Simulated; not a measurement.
# La2Nb2O8, r2SCAN: a self-consistent calculation at fixed positions

Program: an electronic-structure code (development build), plane waves with its own PAW datasets. The cell is a known structure type with other elements put in, at an estimated volume. It was generated, and needn't be a real material.

## Input

Lengths are in Å, energies in eV and positions fractional. Keys for the starting density, mixing and convergence are left out.

```yaml
crystal:
  lattice:
    - [3.96373273, 0.0, 0.0]
    - [1.98186586, -7.38568376, 0.0]
    - [0.0, 0.0, -5.68914225]
  atoms:
    - { symbol: La, position: [0.16938, 0.66124, 0.8223] }
    - { symbol: La, position: [0.83062, 0.33876, 0.3223] }
    - { symbol: Nb, position: [0.41465, 0.1707, 0.7843] }
    - { symbol: Nb, position: [0.58535, 0.8293, 0.2843] }
    - { symbol: O, position: [0.30308, 0.39384, 0.5767] }
    - { symbol: O, position: [0.69692, 0.60616, 0.0767] }
    - { symbol: O, position: [0.3365, 0.327, 0.0482] }
    - { symbol: O, position: [0.6635, 0.673, 0.5482] }
    - { symbol: O, position: [0.46984, 0.06032, 0.4419] }
    - { symbol: O, position: [0.53016, 0.93968, 0.9419] }
    - { symbol: O, position: [0.91465, 0.1707, 0.75] }
    - { symbol: O, position: [0.08535, 0.8293, 0.25] }
kpoints:
  mp_grid: { grid: [5, 3, 3], shift: [0.5, 0.0, 0.0] }
magnetization:
  spin_polarized: false
scf:
  occupations: { method: fermi_dirac }
  lower_state_search: "off"
hamiltonian:
  pseudopotentials: { kind: paw }
  xc: r2scan
basis:
  ecutwfc: 500
```

## Result

- Free energy: -26225.0948 eV per cell, -2185.4246 eV per atom (its zero depends on the PAW datasets)
- Energy extrapolated to zero smearing: -26225.0948 eV per cell
- Valence electrons: 96
- k-points at the start of the run: 16
- Spin: not polarised

Electrons near each atom are the smooth valence density's integral over a sphere (radii in Å: La 1.40, Nb 1.40, O 0.95). The spheres may overlap, only waves up to 11 Å⁻¹ are summed, and the values aren't ionic charges.

| Atom | Electrons |
|---|---|
| La 1 | 8.10 |
| La 2 | 8.10 |
| Nb 3 | 12.03 |
| Nb 4 | 12.03 |
| O 5 | 5.78 |
| O 6 | 5.78 |
| O 7 | 5.78 |
| O 8 | 5.78 |
| O 9 | 5.78 |
| O 10 | 5.78 |
| O 11 | 5.79 |
| O 12 | 5.79 |

Long-wave Fourier components of the smooth valence density, as the integral over the cell of the density times exp(-iG·r), in electrons:

| h k l | d, Å | Re | Im |
|---|---|---|---|
| 0 1 0 | 7.386 | 3.06 | 0.00 |
| 0 1 1 | 4.507 | 14.0 | 2.07 |
| 0 1 -1 | 4.507 | -14.0 | 2.07 |
| 1 0 0 | 3.828 | -18.6 | 0.00 |
| 1 1 0 | 3.828 | -18.6 | 0.00 |
| 0 2 0 | 3.693 | -14.8 | 0.00 |
| 1 0 1 | 3.176 | 10.1 | -3.00 |
| 1 0 -1 | 3.176 | -10.1 | -3.00 |
| 1 1 1 | 3.176 | -10.1 | 3.00 |
| 1 1 -1 | 3.176 | 10.1 | 3.00 |
| 0 2 1 | 3.098 | 21.6 | -0.55 |
| 0 2 -1 | 3.098 | -21.6 | -0.55 |
| 1 2 0 | 3.088 | 1.12 | 0.00 |
| 1 -1 0 | 3.088 | 1.12 | 0.00 |

This state isn't known to be the ground state.
